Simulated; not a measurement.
# AgMn3N, r2SCAN: a self-consistent calculation at fixed positions

Program: an electronic-structure code (development build), plane waves with its own PAW datasets. The cell is a known structure type with other elements put in, then strained and with its atoms displaced. It was generated, and needn't be a real material.

## Input

Lengths are in Å, energies in eV and positions fractional. Keys for the starting density, mixing and convergence are left out.

```yaml
crystal:
  lattice:
    - [4.032494, 0.041623, 0.079261]
    - [0.041623, 4.13976, -0.066793]
    - [0.079261, -0.066793, 4.090916]
  atoms:
    - { symbol: Ag, position: [0.027539, 0.996542, 0.002704] }
    - { symbol: Mn, position: [0.018995, 0.48166, 0.495863] }
    - { symbol: Mn, position: [0.487808, 0.028864, 0.489067] }
    - { symbol: Mn, position: [0.496495, 0.501854, 0.012816] }
    - { symbol: "N", position: [0.4942, 0.489111, 0.481492] }
kpoints:
  mp_grid: { grid: [5, 4, 5], shift: [0.0, 0.5, 0.5] }
magnetization:
  spin_polarized: false
scf:
  occupations: { method: fermi_dirac, width: 0.0234 }
  lower_state_search: "off"
hamiltonian:
  pseudopotentials: { kind: paw }
  xc: r2scan
basis:
  ecutwfc: 500
```

## Result

- Free energy: -19696.7080 eV per cell, -3939.3416 eV per atom (its zero depends on the PAW datasets)
- Energy extrapolated to zero smearing: -19696.7008 eV per cell
- Valence electrons: 69
- k-points at the start of the run: 50
- Spin: not polarised

Electrons near each atom are the smooth valence density's integral over a sphere (radii in Å: Ag 1.40, Mn 1.40, N 1.02). The spheres may overlap, only waves up to 11 Å⁻¹ are summed, and the values aren't ionic charges.

| Atom | Electrons |
|---|---|
| Ag 1 | 18.15 |
| Mn 2 | 14.62 |
| Mn 3 | 14.57 |
| Mn 4 | 14.56 |
| N 5 | 5.02 |

Long-wave Fourier components of the smooth valence density, as the integral over the cell of the density times exp(-iG·r), in electrons:

| h k l | d, Å | Re | Im |
|---|---|---|---|
| 0 1 0 | 4.137 | -1.09 | -3.44 |
| 0 0 1 | 4.087 | -0.96 | -2.86 |
| 1 0 0 | 4.029 | -1.24 | -5.38 |
| 0 1 -1 | 2.957 | 5.77 | 3.11 |
| 1 0 1 | 2.928 | 5.11 | 1.24 |
| 1 1 0 | 2.918 | 5.30 | -0.26 |
| 0 1 1 | 2.861 | 5.26 | 4.20 |
| 1 -1 0 | 2.856 | 5.67 | -2.36 |
| 1 0 -1 | 2.814 | 5.20 | -1.62 |
| 1 -1 1 | 2.399 | 33.2 | -1.82 |
| 1 1 1 | 2.381 | 33.8 | -3.09 |
| 1 1 -1 | 2.369 | 33.5 | -2.33 |
| 1 -1 -1 | 2.287 | 32.0 | -0.97 |
| 0 2 0 | 2.069 | 33.4 | -0.54 |

This state isn't known to be the ground state. Spin polarisation was switched off, and a magnetic state may lie much lower.
